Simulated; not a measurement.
# Cu4O4N4H4, a composed functional: a self-consistent calculation at fixed positions

Program: an electronic-structure code (development build), plane waves with its own PAW datasets. The cell is a known structure type with other elements put in, at an estimated volume. It was generated, and needn't be a real material.

## Input

Lengths are in Å, energies in eV and positions fractional. Keys for the starting density, mixing and convergence are left out.

```yaml
crystal:
  lattice:
    - [3.258555, 0.0, 4.346727]
    - [0.0, 5.910995, 0.0]
    - [-2.324648, 0.0, 4.346727]
  atoms:
    - { symbol: Cu, position: [0.03201, 0.11772, 0.25376] }
    - { symbol: Cu, position: [0.96799, 0.61772, 0.24624] }
    - { symbol: Cu, position: [0.96799, 0.88228, 0.74624] }
    - { symbol: Cu, position: [0.03201, 0.38228, 0.75376] }
    - { symbol: O, position: [0.8807, 0.1478, 0.6511] }
    - { symbol: O, position: [0.1193, 0.6478, 0.8489] }
    - { symbol: O, position: [0.1193, 0.8522, 0.3489] }
    - { symbol: O, position: [0.8807, 0.3522, 0.1511] }
    - { symbol: "N", position: [0.3115, 0.0907, 0.8219] }
    - { symbol: "N", position: [0.6885, 0.5907, 0.6781] }
    - { symbol: "N", position: [0.6885, 0.9093, 0.1781] }
    - { symbol: "N", position: [0.3115, 0.4093, 0.3219] }
    - { symbol: H, position: [0.674, 0.128, 0.854] }
    - { symbol: H, position: [0.326, 0.628, 0.646] }
    - { symbol: H, position: [0.326, 0.872, 0.146] }
    - { symbol: H, position: [0.674, 0.372, 0.354] }
kpoints:
  mp_grid: { grid: [4, 3, 4], shift: [0.0, 0.0, 0.0] }
magnetization:
  spin_polarized: false
scf:
  occupations: { method: tetrahedron }
  lower_state_search: "off"
hamiltonian:
  pseudopotentials: { kind: paw }
  xc: { exchange: { slater: 0.32, b88: 0.68 }, correlation: pbe }
basis:
  ecutwfc: 420
```

## Result

- Free energy: -30197.2708 eV per cell, -1887.3294 eV per atom (its zero depends on the PAW datasets)
- Valence electrons: 124
- k-points at the start of the run: 20
- Spin: not polarised

Electrons near each atom are the smooth valence density's integral over a sphere (radii in Å: Cu 1.40, O 0.95, N 1.02, H 0.66). The spheres may overlap, only waves up to 11 Å⁻¹ are summed, and the values aren't ionic charges.

| Atom | Electrons |
|---|---|
| Cu 1 | 20.15 |
| Cu 2 | 20.15 |
| Cu 3 | 20.15 |
| Cu 4 | 20.15 |
| O 5 | 5.90 |
| O 6 | 5.90 |
| O 7 | 5.90 |
| O 8 | 5.90 |
| N 9 | 4.35 |
| N 10 | 4.35 |
| N 11 | 4.35 |
| N 12 | 4.35 |
| H 13 | 0.67 |
| H 14 | 0.67 |
| H 15 | 0.67 |
| H 16 | 0.67 |

Long-wave Fourier components of the smooth valence density, as its integral over the cell times exp(-iG·r), in electrons:

| h k l | d, Å | Re | Im |
|---|---|---|---|
| 1 0 0 | 4.923 | 73.7 | 0.00 |
| 1 1 0 | 3.783 | -3.92 | 0.00 |
| 1 -1 0 | 3.783 | 3.92 | 0.00 |
| 0 1 1 | 3.564 | -1.29 | 0.00 |
| 0 1 -1 | 3.564 | -1.29 | 0.00 |
| 1 1 1 | 3.502 | -14.5 | 0.00 |
| 1 -1 1 | 3.502 | -14.5 | 0.00 |
| 0 2 0 | 2.955 | 5.68 | 0.00 |
| 1 2 0 | 2.534 | -0.10 | 0.00 |
| 1 -2 0 | 2.534 | -0.10 | 0.00 |
| 1 1 -1 | 2.512 | -0.54 | 0.00 |
| 1 -1 -1 | 2.512 | -0.54 | 0.00 |
| 0 2 1 | 2.465 | -30.2 | 0.00 |
| 0 2 -1 | 2.465 | 30.2 | 0.00 |

This state isn't known to be the ground state.
